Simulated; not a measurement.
# CrCe, ωPBEh: a self-consistent calculation at fixed positions

Program: an electronic-structure code (development build), plane waves with its own PAW datasets. The cell is a known structure type with other elements put in, at an estimated volume. It was generated, and needn't be a real material.

## Input

Lengths are in Å, energies in eV and positions fractional. Keys for the starting density, mixing and convergence are left out.

```yaml
crystal:
  lattice:
    - [3.809252, 0.0, 0.0]
    - [0.0, 3.809252, 0.0]
    - [0.0, 0.0, 3.809252]
  atoms:
    - { symbol: Cr, position: [0.0, 0.0, 0.0], spin: 3.0 }
    - { symbol: Ce, position: [0.5, 0.5, 0.5], spin: -1.0 }
kpoints:
  mp_grid: { grid: [5, 5, 5], shift: [0, 0, 0] }
magnetization:
  spin_polarized: true
scf:
  occupations: { method: fermi_dirac }
hamiltonian:
  pseudopotentials: { kind: paw }
  xc: wpbeh
basis:
  ecutwfc: 420
```

## Result

- Free energy: -9951.2251 eV per cell, -4975.6126 eV per atom (its zero depends on the PAW datasets)
- Energy extrapolated to zero smearing: -9951.2023 eV per cell
- Valence electrons: 26
- k-points at the start of the run: 10
- Spin: collinear
- Total spin moment of the cell: about 2.5 μB

Electrons near each atom are the smooth valence density's integral over a sphere (radii in Å: Cr 1.40, Ce 1.40). The spheres may overlap, only waves up to 11 Å⁻¹ are summed, and the values aren't ionic charges. The spin moments are the program's own, from other spheres that don't overlap.

| Atom | Electrons | Spin moment, μB |
|---|---|---|
| Cr 1 | 12.95 | 4.03 |
| Ce 2 | 9.30 | -1.30 |

Long-wave Fourier components of the smooth valence density, as its integral over the cell times exp(-iG·r), in electrons:

| h k l | d, Å | Re | Im |
|---|---|---|---|
| 0 0 1 | 3.809 | 4.42 | 0.00 |
| 0 1 0 | 3.809 | 4.42 | 0.00 |
| 1 0 0 | 3.809 | 4.42 | 0.00 |
| 0 1 1 | 2.693 | 12.4 | 0.00 |
| 0 1 -1 | 2.693 | 12.4 | 0.00 |
| 1 0 1 | 2.693 | 12.4 | 0.00 |
| 1 0 -1 | 2.693 | 12.4 | 0.00 |
| 1 1 0 | 2.693 | 12.4 | 0.00 |
| 1 -1 0 | 2.693 | 12.4 | 0.00 |
| 1 1 1 | 2.199 | 5.08 | 0.00 |
| 1 1 -1 | 2.199 | 5.04 | 0.00 |
| 1 -1 1 | 2.199 | 5.08 | 0.00 |
| 1 -1 -1 | 2.199 | 5.08 | 0.00 |
| 0 0 2 | 1.905 | 7.67 | 0.00 |

This state isn't known to be the ground state. A hybrid can settle in a wrong state on a partly filled d or f shell, so these values are doubtful.
